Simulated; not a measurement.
# PrCo2Si2, PBE: a self-consistent calculation at fixed positions

Program: an electronic-structure code (development build), plane waves with its own PAW datasets. The cell is a known structure type with other elements put in, then strained and with its atoms displaced. It was generated, and needn't be a real material.

## Input

Lengths are in Å, energies in eV and positions fractional. Keys for the starting density, mixing and convergence are left out.

```yaml
crystal:
  lattice:
    - [-0.024509, 4.125359, 0.000293]
    - [4.088917, -0.024509, 0.024702]
    - [2.002819, 2.050077, -4.961913]
  atoms:
    - { symbol: Pr, position: [0.003262, 0.996546, 0.991253] }
    - { symbol: Co, position: [0.780158, 0.271021, 0.45304] }
    - { symbol: Co, position: [0.255389, 0.694896, 0.532705] }
    - { symbol: Si, position: [0.386631, 0.37151, 0.188005] }
    - { symbol: Si, position: [0.563875, 0.58644, 0.735393] }
kpoints:
  mp_grid: { grid: [5, 5, 4], shift: [0.5, 0.5, 0.0] }
magnetization:
  spin_polarized: false
scf:
  occupations: { method: fermi_dirac }
  lower_state_search: "off"
hamiltonian:
  pseudopotentials: { kind: paw }
  xc: pbe
basis:
  ecutwfc: 420
```

## Result

- Free energy: -18459.9252 eV per cell, -3691.9850 eV per atom (its zero depends on the PAW datasets)
- Energy extrapolated to zero smearing: -18459.7112 eV per cell
- Valence electrons: 55
- k-points at the start of the run: 51
- Spin: not polarised

Electrons near each atom are the smooth valence density's integral over a sphere (radii in Å: Pr 1.40, Co 1.39, Si 1.40). The spheres may overlap, only waves up to 11 Å⁻¹ are summed, and the values aren't ionic charges.

| Atom | Electrons |
|---|---|
| Pr 1 | 10.45 |
| Co 2 | 16.65 |
| Co 3 | 16.83 |
| Si 4 | 3.59 |
| Si 5 | 4.10 |

Long-wave Fourier components of the smooth valence density, as its integral over the cell times exp(-iG·r), in electrons:

| h k l | d, Å | Re | Im |
|---|---|---|---|
| 0 0 1 | 4.974 | -19.3 | -0.60 |
| 1 0 0 | 3.811 | 6.51 | -0.93 |
| 1 0 1 | 3.810 | 10.1 | -1.03 |
| 0 1 0 | 3.798 | -2.07 | -0.94 |
| 0 1 1 | 3.766 | 4.55 | -0.49 |
| 1 -1 0 | 2.921 | -16.7 | 5.22 |
| 1 1 1 | 2.887 | -17.9 | 0.35 |
| 0 1 -1 | 2.591 | 15.9 | 0.47 |
| 1 0 -1 | 2.585 | -2.62 | 0.85 |
| 1 0 2 | 2.584 | -4.62 | 1.14 |
| 0 1 2 | 2.561 | 10.6 | 2.12 |
| 1 -1 1 | 2.528 | 24.7 | -3.61 |
| 1 -1 -1 | 2.510 | 26.2 | -6.39 |
| 1 1 0 | 2.506 | 26.0 | -0.03 |

This state isn't known to be the ground state.
